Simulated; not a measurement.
# Lu2K2S8In2Na2, PBE: a self-consistent calculation at fixed positions

Program: an electronic-structure code (development build), plane waves with its own PAW datasets. The cell is a stack of two films. It was generated, and needn't be a real material.

## Input

Lengths are in Å, energies in eV and positions fractional. Keys for the starting density, mixing and convergence are left out.

```yaml
crystal:
  lattice:
    - [4.089013, -0.013527, -0.051945]
    - [-2.019902, -7.394965, 0.049207]
    - [-0.187817, -0.046189, 13.403631]
  atoms:
    - { symbol: Lu, position: [0.980301, 0.178425, 0.155265] }
    - { symbol: Lu, position: [0.513979, 0.282782, 0.42185] }
    - { symbol: K, position: [0.74584, 0.637394, 0.046307] }
    - { symbol: K, position: [0.294654, 0.688344, 0.281153] }
    - { symbol: S, position: [0.503354, 0.392565, 0.237516] }
    - { symbol: S, position: [0.19117, 0.508899, 0.474638] }
    - { symbol: S, position: [0.333383, 0.956386, 0.070579] }
    - { symbol: S, position: [0.978212, 0.106824, 0.364444] }
    - { symbol: In, position: [0.511632, 0.167884, 0.74686] }
    - { symbol: In, position: [0.821881, 0.024946, 0.946329] }
    - { symbol: Na, position: [0.721904, 0.697416, 0.614128] }
    - { symbol: Na, position: [0.175544, 0.612896, 0.860554] }
    - { symbol: S, position: [0.306242, 0.972358, 0.581505] }
    - { symbol: S, position: [0.763929, 0.905191, 0.793561] }
    - { symbol: S, position: [0.006092, 0.414586, 0.66824] }
    - { symbol: S, position: [0.484223, 0.296656, 0.907774] }
kpoints:
  mp_grid: { grid: [5, 3, 2], shift: [0.5, 0.5, 0.0] }
magnetization:
  spin_polarized: false
scf:
  occupations: { method: fermi_dirac, width: 0.0279 }
  lower_state_search: "off"
hamiltonian:
  pseudopotentials: { kind: paw }
  xc: pbe
basis:
  ecutwfc: 420
```

## Result

- Free energy: -53937.8787 eV per cell, -3371.1174 eV per atom (its zero depends on the PAW datasets)
- Energy extrapolated to zero smearing: -53937.8657 eV per cell
- Valence electrons: 160
- k-points at the start of the run: 16
- Spin: not polarised

Electrons near each atom are the smooth valence density's integral over a sphere (radii in Å: Lu 1.40, K 1.40, S 1.32, In 1.40, Na 1.40). The spheres may overlap, only waves up to 11 Å⁻¹ are summed, and the values aren't ionic charges.

| Atom | Electrons |
|---|---|
| Lu 1 | 22.77 |
| Lu 2 | 22.97 |
| K 3 | 7.88 |
| K 4 | 7.90 |
| S 5 | 5.44 |
| S 6 | 5.29 |
| S 7 | 5.36 |
| S 8 | 5.42 |
| In 9 | 11.42 |
| In 10 | 11.68 |
| Na 11 | 8.26 |
| Na 12 | 8.20 |
| S 13 | 5.12 |
| S 14 | 5.42 |
| S 15 | 5.14 |
| S 16 | 5.30 |

Long-wave Fourier components of the smooth valence density, as its integral over the cell times exp(-iG·r), in electrons:

| h k l | d, Å | Re | Im |
|---|---|---|---|
| 0 0 1 | 13.400 | 3.76 | -10.2 |
| 0 1 0 | 7.402 | 8.80 | -37.5 |
| 0 0 2 | 6.700 | 0.70 | 3.60 |
| 0 1 1 | 6.497 | -2.64 | 10.8 |
| 0 1 -1 | 6.460 | 38.6 | 5.70 |
| 0 1 2 | 4.984 | 6.48 | -4.66 |
| 0 1 -2 | 4.951 | -8.82 | 12.1 |
| 0 0 3 | 4.467 | -10.6 | -14.6 |
| 1 0 0 | 3.947 | -6.64 | 7.32 |
| 1 -1 0 | 3.933 | 6.78 | 1.26 |
| 0 1 3 | 3.836 | -33.0 | 15.2 |
| 0 1 -3 | 3.813 | 30.9 | 22.7 |
| 1 0 -1 | 3.811 | 32.6 | 17.6 |
| 1 -1 -1 | 3.803 | -7.54 | 37.0 |

This state isn't known to be the ground state.
